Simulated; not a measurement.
# Zn2Sb2Ca, PBE0: a self-consistent calculation at fixed positions

Program: an electronic-structure code (development build), plane waves with its own PAW datasets. The cell is a crystal's, with a point defect. It was generated, and needn't be a real material.

## Input

Lengths are in Å, energies in eV and positions fractional. Keys for the starting density, mixing and convergence are left out.

```yaml
crystal:
  lattice:
    - [4.61775, -0.042937, 0.071786]
    - [-2.34606, 4.018984, -0.039195]
    - [0.12065, -0.006409, 7.518151]
  atoms:
    - { symbol: Zn, position: [0.331796, 0.67447, 0.613579] }
    - { symbol: Zn, position: [0.670589, 0.31398, 0.359663] }
    - { symbol: Sb, position: [0.001882, 0.989523, 0.010977] }
    - { symbol: Sb, position: [0.341378, 0.670734, 0.249692] }
    - { symbol: Ca, position: [0.647619, 0.322224, 0.766187] }
kpoints:
  mp_grid: { grid: [3, 3, 1], shift: [0, 0, 0] }
magnetization:
  spin_polarized: false
scf:
  occupations: { method: fermi_dirac }
hamiltonian:
  pseudopotentials: { kind: paw }
  xc: pbe0
basis:
  ecutwfc: 420
```

## Result

The hybrid ran on the mesh above. Its free energy and density were then corrected to a 5×5×3 mesh, by adding the change that a PBE run showed between the two meshes.

- Free energy: -21430.9833 eV per cell, -4286.1967 eV per atom (its zero depends on the PAW datasets)
- Valence electrons: 64
- k-points at the start of the run: 5
- Spin: not polarised

Electrons near each atom are the smooth valence density's integral over a sphere (radii in Å: Zn 1.40, Sb 1.40, Ca 1.40). The spheres may overlap, only waves up to 11 Å⁻¹ are summed, and the values aren't ionic charges.

| Atom | Electrons |
|---|---|
| Zn 1 | 11.09 |
| Zn 2 | 11.09 |
| Sb 3 | 13.05 |
| Sb 4 | 13.04 |
| Ca 5 | 8.43 |

Long-wave Fourier components of the smooth valence density, as its integral over the cell times exp(-iG·r), in electrons:

| h k l | d, Å | Re | Im |
|---|---|---|---|
| 0 0 1 | 7.515 | -1.11 | -7.01 |
| 1 -1 0 | 4.030 | -8.69 | 3.10 |
| 0 1 0 | 3.997 | -5.48 | 3.88 |
| 1 0 0 | 3.965 | -8.34 | -3.70 |
| 0 0 2 | 3.758 | -6.88 | -0.05 |
| 1 -1 1 | 3.594 | 21.1 | -0.19 |
| 1 0 1 | 3.546 | 13.9 | 2.70 |
| 0 1 -1 | 3.531 | 12.5 | -2.05 |
| 0 1 1 | 3.527 | 17.6 | 0.68 |
| 1 -1 -1 | 3.510 | 13.3 | -4.86 |
| 1 0 -1 | 3.469 | 17.5 | -0.20 |
| 1 -1 2 | 2.788 | 28.7 | -3.38 |
| 1 0 2 | 2.764 | 1.18 | -1.23 |
| 0 1 -2 | 2.740 | -1.05 | 1.35 |

This state isn't known to be the ground state.
